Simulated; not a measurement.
# F5CdSn, PBE: a self-consistent calculation at fixed positions

Program: an electronic-structure code (development build), plane waves with its own PAW datasets. The cell is a crystal's, with a point defect. It was generated, and needn't be a real material.

## Input

Lengths are in Å, energies in eV and positions fractional. Keys for the starting density, mixing and convergence are left out.

```yaml
crystal:
  lattice:
    - [5.3439, 0.062662, 0.034697]
    - [-2.617683, 4.554197, -0.061432]
    - [-0.005014, -3.102737, 4.81305]
  atoms:
    - { symbol: F, position: [0.443819, 0.269477, 0.29352] }
    - { symbol: F, position: [0.00406, 0.401042, 0.228874] }
    - { symbol: F, position: [0.811194, 0.843129, 0.238804] }
    - { symbol: F, position: [0.59118, 0.735866, 0.727757] }
    - { symbol: F, position: [0.175382, 0.147619, 0.745332] }
    - { symbol: Cd, position: [0.523913, 0.999426, 0.484862] }
    - { symbol: Sn, position: [0.002556, 0.96852, 0.96987] }
kpoints:
  mp_grid: { grid: [4, 5, 4], shift: [0.5, 0.5, 0.5] }
magnetization:
  spin_polarized: false
scf:
  occupations: { method: fermi_dirac }
  lower_state_search: "off"
hamiltonian:
  pseudopotentials: { kind: paw }
  xc: pbe
basis:
  ecutwfc: 420
```

## Result

- Free energy: -18320.1161 eV per cell, -2617.1594 eV per atom (its zero depends on the PAW datasets)
- Energy extrapolated to zero smearing: -18320.0847 eV per cell
- Valence electrons: 69
- k-points at the start of the run: 40
- Spin: not polarised

Electrons near each atom are the smooth valence density's integral over a sphere (radii in Å: F 0.96, Cd 1.40, Sn 1.40). The spheres may overlap, only waves up to 11 Å⁻¹ are summed, and the values aren't ionic charges.

| Atom | Electrons |
|---|---|
| F 1 | 6.63 |
| F 2 | 6.68 |
| F 3 | 6.68 |
| F 4 | 6.68 |
| F 5 | 6.70 |
| Cd 6 | 18.33 |
| Sn 7 | 12.53 |

Long-wave Fourier components of the smooth valence density, as its integral over the cell times exp(-iG·r), in electrons:

| h k l | d, Å | Re | Im |
|---|---|---|---|
| 0 0 1 | 4.783 | -7.56 | -5.84 |
| 1 0 0 | 4.438 | -5.40 | 3.57 |
| 0 1 -1 | 4.391 | -0.41 | -3.16 |
| 1 -1 0 | 4.327 | 8.18 | 3.58 |
| 1 0 -1 | 3.907 | 21.8 | 0.14 |
| 1 -1 1 | 3.891 | 19.1 | 6.16 |
| 0 1 0 | 3.829 | 25.3 | -1.41 |
| 0 1 -2 | 2.852 | 15.7 | -1.86 |
| 1 0 1 | 2.846 | 28.1 | -3.31 |
| 1 -1 -1 | 2.793 | 21.4 | -10.1 |
| 1 1 -1 | 2.680 | 4.13 | -7.31 |
| 2 -1 0 | 2.671 | 8.77 | -0.30 |
| 1 -2 1 | 2.626 | 12.2 | -5.40 |
| 1 -1 2 | 2.454 | -11.3 | -1.79 |

This state isn't known to be the ground state.
